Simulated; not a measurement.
# ZnHgO2, PBEsol: a self-consistent calculation at fixed positions

Program: an electronic-structure code (development build), plane waves with its own PAW datasets. The cell is a known structure type with other elements put in, then strained and with its atoms displaced. It was generated, and needn't be a real material.

## Input

Lengths are in Å, energies in eV and positions fractional. Keys for the starting density, mixing and convergence are left out.

```yaml
crystal:
  lattice:
    - [2.855385, 1.662146, -0.002355]
    - [2.838556, -1.633221, -0.021032]
    - [0.14716, -0.031154, -5.530958]
  atoms:
    - { symbol: Zn, position: [0.987482, 0.005524, 0.999054], spin: 0.25 }
    - { symbol: Hg, position: [0.515473, 0.488879, 0.499835], spin: 0.25 }
    - { symbol: O, position: [0.332235, 0.343884, 0.211699], spin: 0.25 }
    - { symbol: O, position: [0.670914, 0.679698, 0.791275], spin: 0.25 }
kpoints:
  mp_grid: { grid: [6, 6, 3], shift: [0.5, 0.0, 0.0] }
magnetization:
  spin_polarized: true
scf:
  occupations: { method: fermi_dirac, width: 0.0312 }
hamiltonian:
  pseudopotentials: { kind: paw }
  xc: pbesol
basis:
  ecutwfc: 420
total_charge: -1.0
```

## Result

- Free energy: -18054.6923 eV per cell, -4513.6731 eV per atom (its zero depends on the PAW datasets)
- Energy extrapolated to zero smearing: -18054.6894 eV per cell
- Valence electrons: 45
- k-points at the start of the run: 54
- Spin: collinear, with every site's spin moment under 0.01 μB

Electrons near each atom are the smooth valence density's integral over a sphere (radii in Å: Zn 1.40, Hg 1.40, O 0.95). The spheres may overlap, only waves up to 11 Å⁻¹ are summed, and the values aren't ionic charges.

| Atom | Electrons |
|---|---|
| Zn 1 | 11.38 |
| Hg 2 | 19.32 |
| O 3 | 5.76 |
| O 4 | 5.73 |

Long-wave Fourier components of the smooth valence density, as its integral over the cell times exp(-iG·r), in electrons:

| h k l | d, Å | Re | Im |
|---|---|---|---|
| 0 0 1 | 5.530 | -3.82 | 0.02 |
| 1 0 0 | 2.865 | -7.89 | 1.84 |
| 1 1 0 | 2.845 | 15.6 | 0.41 |
| 0 1 0 | 2.839 | -7.87 | -0.80 |
| 0 0 2 | 2.765 | 12.3 | 0.25 |
| 1 1 1 | 2.562 | 2.38 | 0.15 |
| 0 1 1 | 2.552 | 10.7 | 1.18 |
| 1 0 1 | 2.549 | 10.6 | -0.23 |
| 1 0 -1 | 2.538 | 23.8 | -0.50 |
| 0 1 -1 | 2.500 | 23.5 | 0.05 |
| 1 1 -1 | 2.499 | -10.2 | 1.13 |
| 1 1 2 | 2.014 | 19.8 | -0.39 |
| 0 1 2 | 2.006 | -1.33 | -0.72 |
| 1 0 2 | 1.995 | -1.36 | 1.33 |

This state isn't known to be the ground state.
